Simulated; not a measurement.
# Tm2Ga5, r2SCAN: a self-consistent calculation at fixed positions

Program: an electronic-structure code (development build), plane waves with its own PAW datasets. The cell is a crystal's, with a point defect. It was generated, and needn't be a real material.

## Input

Lengths are in Å, energies in eV and positions fractional. Keys for the starting density, mixing and convergence are left out.

```yaml
crystal:
  lattice:
    - [4.313805, -0.027536, -4.127161]
    - [0.012437, 4.308659, 0.039973]
    - [4.446713, 0.052409, 4.260069]
  atoms:
    - { symbol: Tm, position: [0.04301, 0.950257, 0.98142] }
    - { symbol: Tm, position: [0.507367, 0.961035, 0.500497] }
    - { symbol: Ga, position: [0.269538, 0.51855, 0.787537] }
    - { symbol: Ga, position: [0.743818, 0.535731, 0.275158] }
    - { symbol: Ga, position: [0.009326, 0.984006, 0.498185] }
    - { symbol: Ga, position: [0.506214, 0.999419, 0.004652] }
    - { symbol: Ga, position: [0.253428, 0.492503, 0.229991] }
kpoints:
  mp_grid: { grid: [3, 4, 3], shift: [0.5, 0.0, 0.0] }
magnetization:
  spin_polarized: false
scf:
  occupations: { method: cold, width: 0.0972 }
hamiltonian:
  pseudopotentials: { kind: paw }
  xc: r2scan
basis:
  ecutwfc: 500
```

## Result

- Free energy: -44796.3976 eV per cell, -6399.4854 eV per atom (its zero depends on the PAW datasets)
- Energy extrapolated to zero smearing: -44796.4096 eV per cell
- Valence electrons: 111
- k-points at the start of the run: 19
- Spin: not polarised

Electrons near each atom are the smooth valence density's integral over a sphere (radii in Å: Tm 1.40, Ga 1.40). The spheres may overlap, only waves up to 11 Å⁻¹ are summed, and the values aren't ionic charges.

| Atom | Electrons |
|---|---|
| Tm 1 | 21.00 |
| Tm 2 | 20.93 |
| Ga 3 | 12.04 |
| Ga 4 | 11.93 |
| Ga 5 | 11.89 |
| Ga 6 | 11.94 |
| Ga 7 | 11.98 |

Long-wave Fourier components of the smooth valence density, as its integral over the cell times exp(-iG·r), in electrons:

| h k l | d, Å | Re | Im |
|---|---|---|---|
| 0 0 1 | 6.152 | 2.21 | -9.83 |
| 1 0 0 | 5.964 | -2.86 | -16.4 |
| 1 0 1 | 4.379 | 25.9 | -8.74 |
| 0 1 0 | 4.308 | 25.4 | 14.5 |
| 1 0 -1 | 4.192 | 3.97 | -11.8 |
| 0 1 1 | 3.558 | -2.38 | 11.3 |
| 1 -1 0 | 3.509 | 1.00 | 4.44 |
| 0 1 -1 | 3.500 | -2.36 | -11.2 |
| 1 1 0 | 3.476 | 0.61 | 7.74 |
| 1 1 1 | 3.079 | 5.39 | 14.5 |
| 0 0 2 | 3.076 | 24.0 | 8.02 |
| 1 -1 1 | 3.063 | 2.36 | -8.10 |
| 1 -1 -1 | 3.033 | 17.2 | -5.41 |
| 2 0 0 | 2.982 | 20.1 | -9.46 |

This state isn't known to be the ground state.
